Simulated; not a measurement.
# Lu2Cs2Se6Zn2, r2SCAN: a self-consistent calculation at fixed positions

Program: an electronic-structure code (development build), plane waves with its own PAW datasets. The cell is a known structure type with other elements put in, then strained and with its atoms displaced. It was generated, and needn't be a real material.

## Input

Lengths are in Å, energies in eV and positions fractional. Keys for the starting density, mixing and convergence are left out.

```yaml
crystal:
  lattice:
    - [4.018904, 0.019693, -0.059795]
    - [1.971484, -8.102122, -0.067893]
    - [0.157616, -0.051947, -10.838078]
  atoms:
    - { symbol: Lu, position: [0.976482, 0.037922, 0.000275] }
    - { symbol: Lu, position: [0.978373, 0.001387, 0.499581] }
    - { symbol: Cs, position: [0.714908, 0.520759, 0.773468] }
    - { symbol: Cs, position: [0.251316, 0.445308, 0.233936] }
    - { symbol: Se, position: [0.431278, 0.22756, 0.941825] }
    - { symbol: Se, position: [0.655624, 0.747435, 0.434502] }
    - { symbol: Se, position: [0.556667, 0.776951, 0.045036] }
    - { symbol: Se, position: [0.387297, 0.242187, 0.549856] }
    - { symbol: Se, position: [0.104728, 0.893373, 0.768951] }
    - { symbol: Se, position: [0.964696, 0.096858, 0.250101] }
    - { symbol: Zn, position: [0.380802, 0.126654, 0.74813] }
    - { symbol: Zn, position: [0.465425, 0.934354, 0.260228] }
kpoints:
  mp_grid: { grid: [5, 3, 2], shift: [0.5, 0.5, 0.5] }
magnetization:
  spin_polarized: false
scf:
  occupations: { method: fermi_dirac, width: 0.0749 }
  lower_state_search: "off"
hamiltonian:
  pseudopotentials: { kind: paw }
  xc: r2scan
total_charge: 1
basis:
  ecutwfc: 500
```

## Result

- Free energy: -80403.5186 eV per cell, -6700.2932 eV per atom (its zero depends on the PAW datasets)
- Energy extrapolated to zero smearing: -80403.4642 eV per cell
- Valence electrons: 187
- k-points at the start of the run: 15
- Spin: not polarised

Electrons near each atom are the smooth valence density's integral over a sphere (radii in Å: Lu 1.40, Cs 1.40, Se 1.40, Zn 1.40). The spheres may overlap, only waves up to 11 Å⁻¹ are summed, and the values aren't ionic charges.

| Atom | Electrons |
|---|---|
| Lu 1 | 22.91 |
| Lu 2 | 22.67 |
| Cs 3 | 6.67 |
| Cs 4 | 6.67 |
| Se 5 | 15.33 |
| Se 6 | 14.99 |
| Se 7 | 14.94 |
| Se 8 | 15.08 |
| Se 9 | 15.02 |
| Se 10 | 15.33 |
| Zn 11 | 11.38 |
| Zn 12 | 11.46 |

Long-wave Fourier components of the smooth valence density, as its integral over the cell times exp(-iG·r), in electrons:

| h k l | d, Å | Re | Im |
|---|---|---|---|
| 0 0 1 | 10.834 | 3.35 | -0.45 |
| 0 1 0 | 8.111 | 79.0 | -9.98 |
| 0 1 1 | 6.524 | 13.4 | -6.43 |
| 0 1 -1 | 6.463 | -8.94 | -0.52 |
| 0 0 2 | 5.417 | 26.3 | 8.98 |
| 0 1 2 | 4.525 | 11.9 | 0.86 |
| 0 1 -2 | 4.485 | 21.7 | -4.23 |
| 0 2 0 | 4.056 | 9.15 | -10.7 |
| 1 0 0 | 3.909 | 3.59 | -6.70 |
| 1 1 0 | 3.891 | 12.5 | -7.62 |
| 0 2 1 | 3.810 | -1.44 | -12.1 |
| 0 2 -1 | 3.786 | 0.62 | 2.09 |
| 1 0 1 | 3.708 | 11.1 | -4.80 |
| 1 1 1 | 3.698 | -7.59 | -5.10 |

This state isn't known to be the ground state.
